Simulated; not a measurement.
# C2NH5, PBE: a self-consistent calculation at fixed positions

Program: an electronic-structure code (development build), plane waves with its own PAW datasets. The system is an isolated atom, molecule or cluster in a periodic box.

## Input

Lengths are in Å, energies in eV and positions fractional. Keys for the starting density, mixing and convergence are left out.

```yaml
crystal:
  lattice:
    - [14.291571, 0.0, 0.0]
    - [0.0, 13.832508, 0.0]
    - [0.0, 0.0, 14.577742]
  atoms:
    - { symbol: C, position: [0.539481713, 0.532967849, 0.443235537] }
    - { symbol: "N", position: [0.489318582, 0.457293597, 0.489523506] }
    - { symbol: C, position: [0.443447445, 0.480114042, 0.565203157] }
    - { symbol: H, position: [0.576896229, 0.579450479, 0.490041049] }
    - { symbol: H, position: [0.592959061, 0.499067546, 0.399050441] }
    - { symbol: H, position: [0.495217514, 0.574285702, 0.404518588] }
    - { symbol: H, position: [0.407040939, 0.420549521, 0.600949559] }
    - { symbol: H, position: [0.442281509, 0.545703771, 0.589913633] }
kpoints:
  mp_grid: { grid: [1, 1, 1], shift: [0.0, 0.0, 0.0] }
magnetization:
  spin_polarized: false
scf:
  occupations: { method: fermi_dirac, width: 0.0118 }
  lower_state_search: "off"
hamiltonian:
  pseudopotentials: { kind: paw }
  xc: pbe
total_charge: -1
basis:
  ecutwfc: 420
```

## Result

- Free energy: -965.8555 eV per cell, -120.7319 eV per atom (its zero depends on the PAW datasets)
- Energy extrapolated to zero smearing: -965.8448 eV per cell
- Valence electrons: 19
- k-points at the start of the run: 1
- Spin: not polarised

Electrons near each atom are the smooth valence density's integral over a sphere (radii in Å: C 1.06, N 1.02, H 0.66). The spheres may overlap, only waves up to 11 Å⁻¹ are summed, and the values aren't ionic charges.

| Atom | Electrons |
|---|---|
| C 1 | 4.83 |
| N 2 | 5.34 |
| C 3 | 4.76 |
| H 4 | 0.90 |
| H 5 | 0.87 |
| H 6 | 0.97 |
| H 7 | 0.86 |
| H 8 | 1.03 |

Long-wave Fourier components of the smooth valence density, as its integral over the cell times exp(-iG·r), in electrons:

| h k l | d, Å | Re | Im |
|---|---|---|---|
| 0 0 1 | 14.578 | -16.4 | -0.20 |
| 1 0 0 | 14.292 | -16.9 | -0.60 |
| 0 1 0 | 13.832 | -17.0 | -0.33 |
| 1 0 1 | 10.205 | 17.0 | 0.83 |
| 1 0 -1 | 10.205 | 13.8 | 0.22 |
| 0 1 1 | 10.034 | 16.2 | 0.66 |
| 0 1 -1 | 10.034 | 14.7 | 0.20 |
| 1 1 0 | 9.939 | 15.0 | 0.99 |
| 1 -1 0 | 9.939 | 16.7 | 0.21 |
| 1 1 1 | 8.212 | -15.9 | -1.30 |
| 1 1 -1 | 8.212 | -11.5 | -0.58 |
| 1 -1 1 | 8.212 | -16.0 | -0.31 |
| 1 -1 -1 | 8.212 | -14.3 | 0.14 |
| 0 0 2 | 7.289 | 12.2 | 0.56 |

This state isn't known to be the ground state.
